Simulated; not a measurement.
# Bi2Al2F8, a composed functional: a self-consistent calculation at fixed positions

Program: an electronic-structure code (development build), plane waves with its own PAW datasets. The cell is a known structure type with other elements put in, at an estimated volume. It was generated, and needn't be a real material.

## Input

Lengths are in Å, energies in eV and positions fractional. Keys for the starting density, mixing and convergence are left out.

```yaml
crystal:
  lattice:
    - [0.0, 5.224781, 0.0]
    - [5.224781, 0.0, 0.0]
    - [2.61239, 2.61239, -6.506843]
  atoms:
    - { symbol: Bi, position: [0.75, 0.25, 0.5] }
    - { symbol: Bi, position: [0.25, 0.75, 0.5] }
    - { symbol: Al, position: [0.0, 0.0, 0.0] }
    - { symbol: Al, position: [0.5, 0.5, 0.0] }
    - { symbol: F, position: [0.2237, 0.2763, 0.0] }
    - { symbol: F, position: [0.2763, 0.7763, 0.0] }
    - { symbol: F, position: [0.7763, 0.7237, 0.0] }
    - { symbol: F, position: [0.7237, 0.2237, 0.0] }
    - { symbol: F, position: [0.1371, 0.1371, 0.7258] }
    - { symbol: F, position: [0.3629, 0.3629, 0.2742] }
    - { symbol: F, position: [0.8629, 0.8629, 0.2742] }
    - { symbol: F, position: [0.6371, 0.6371, 0.7258] }
kpoints:
  mp_grid: { grid: [4, 4, 3], shift: [0.0, 0.0, 0.0] }
magnetization:
  spin_polarized: false
scf:
  occupations: { method: tetrahedron }
  lower_state_search: "off"
hamiltonian:
  pseudopotentials: { kind: paw }
  xc: { exchange: r2scan, correlation: pbe }
basis:
  ecutwfc: 500
```

## Result

- Free energy: -32387.3159 eV per cell, -2698.9430 eV per atom (its zero depends on the PAW datasets)
- Valence electrons: 92
- k-points at the start of the run: 17
- Spin: not polarised

Electrons near each atom are the smooth valence density's integral over a sphere (radii in Å: Bi 1.40, Al 1.40, F 0.96). The spheres may overlap, only waves up to 11 Å⁻¹ are summed, and the values aren't ionic charges.

| Atom | Electrons |
|---|---|
| Bi 1 | 12.46 |
| Bi 2 | 12.46 |
| Al 3 | 4.24 |
| Al 4 | 4.24 |
| F 5 | 6.84 |
| F 6 | 6.84 |
| F 7 | 6.84 |
| F 8 | 6.84 |
| F 9 | 6.78 |
| F 10 | 6.78 |
| F 11 | 6.78 |
| F 12 | 6.78 |

Long-wave Fourier components of the smooth valence density, as its integral over the cell times exp(-iG·r), in electrons:

| h k l | d, Å | Re | Im |
|---|---|---|---|
| 0 0 1 | 6.507 | 1.26 | 0.00 |
| 1 1 1 | 3.695 | 6.35 | 0.00 |
| 1 -1 0 | 3.695 | 6.35 | 0.00 |
| 0 0 2 | 3.253 | 19.2 | 0.00 |
| 1 1 0 | 3.213 | 13.6 | 0.00 |
| 1 -1 1 | 3.213 | 13.6 | 0.00 |
| 1 -1 -1 | 3.213 | 13.6 | 0.00 |
| 1 1 2 | 3.213 | 13.6 | 0.00 |
| 0 2 1 | 2.612 | 14.5 | 0.00 |
| 2 0 1 | 2.612 | 14.5 | 0.00 |
| 1 1 -1 | 2.442 | -31.4 | 0.00 |
| 1 -1 2 | 2.442 | -31.4 | 0.00 |
| 1 -1 -2 | 2.442 | -31.4 | 0.00 |
| 1 1 3 | 2.442 | -31.4 | 0.00 |

This state isn't known to be the ground state.
